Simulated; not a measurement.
# Pb2V2O6, PBE +U: a self-consistent calculation at fixed positions

Program: an electronic-structure code (development build), plane waves with its own PAW datasets. The cell matches entry 4004041 of the Crystallography Open Database, at 1.032 times its volume per atom.

## Input

Lengths are in Å, energies in eV and positions fractional. Keys for the starting density, mixing and convergence are left out.

```yaml
crystal:
  lattice:
    - [3.84366186, 0.0, 0.0]
    - [0.0, 3.84366186, 0.0]
    - [0.0, 0.0, 9.39849702]
  atoms:
    - { symbol: Pb, position: [0.0, 0.0, 0.0] }
    - { symbol: Pb, position: [0.0, 0.0, 0.5] }
    - { symbol: V, position: [0.5, 0.5, 0.28385], spin: -0.36 }
    - { symbol: V, position: [0.5, 0.5, 0.78385], spin: -0.36 }
    - { symbol: O, position: [0.5, 0.5, 0.10435] }
    - { symbol: O, position: [0.5, 0.5, 0.60435] }
    - { symbol: O, position: [0.5, 0.0, 0.34595] }
    - { symbol: O, position: [0.5, 0.0, 0.84595] }
    - { symbol: O, position: [0.0, 0.5, 0.34595] }
    - { symbol: O, position: [0.0, 0.5, 0.84595] }
kpoints:
  mp_grid: { grid: [5, 5, 2], shift: [0.0, 0.0, 0.5] }
magnetization:
  spin_polarized: true
scf:
  occupations: { method: fermi_dirac, width: 0.0135 }
hamiltonian:
  pseudopotentials: { kind: paw }
  xc: pbe
  hubbard:
    projectors: all-electron-ortho-atomic
    sites: [{ species: V, l: d, u_eff: 2.62 }]
basis:
  ecutwfc: 420
```

## Result

- Free energy: -33041.6997 eV per cell, -3304.1700 eV per atom (its zero depends on the PAW datasets)
- Energy extrapolated to zero smearing: -33041.6997 eV per cell
- Valence electrons: 90
- k-points at the start of the run: 6
- Spin: collinear
- Total spin moment of the cell: about -2.0 μB

Electrons near each atom are the smooth valence density's integral over a sphere (radii in Å: Pb 1.40, V 1.40, O 0.95). The spheres may overlap, only waves up to 11 Å⁻¹ are summed, and the values aren't ionic charges. The spin moments are the program's own, from other spheres that don't overlap.

| Atom | Electrons | Spin moment, μB |
|---|---|---|
| Pb 1 | 11.91 | 0.00 |
| Pb 2 | 11.91 | 0.00 |
| V 3 | 13.18 | -0.74 |
| V 4 | 13.18 | -0.74 |
| O 5 | 5.67 | 0.08 |
| O 6 | 5.67 | 0.08 |
| O 7 | 5.69 | 0.00 |
| O 8 | 5.69 | 0.00 |
| O 9 | 5.69 | 0.00 |
| O 10 | 5.69 | 0.00 |

Long-wave Fourier components of the smooth valence density, as its integral over the cell times exp(-iG·r), in electrons:

| h k l | d, Å | Re | Im |
|---|---|---|---|
| 0 0 2 | 4.699 | -3.15 | 18.2 |
| 0 1 0 | 3.844 | -10.5 | 0.00 |
| 1 0 0 | 3.844 | -10.5 | 0.00 |
| 0 1 2 | 2.975 | 27.4 | 1.88 |
| 0 1 -2 | 2.975 | 27.4 | -1.88 |
| 1 0 2 | 2.975 | 27.4 | 1.88 |
| 1 0 -2 | 2.975 | 27.4 | -1.88 |
| 1 1 0 | 2.718 | 20.1 | 0.00 |
| 1 -1 0 | 2.718 | 20.1 | 0.00 |
| 1 1 2 | 2.353 | 5.98 | -15.5 |
| 1 1 -2 | 2.353 | 5.98 | 15.5 |
| 1 -1 2 | 2.353 | 5.98 | -15.5 |
| 1 -1 -2 | 2.353 | 5.98 | 15.5 |
| 0 0 4 | 2.350 | 2.67 | -23.8 |

This state isn't known to be the ground state.
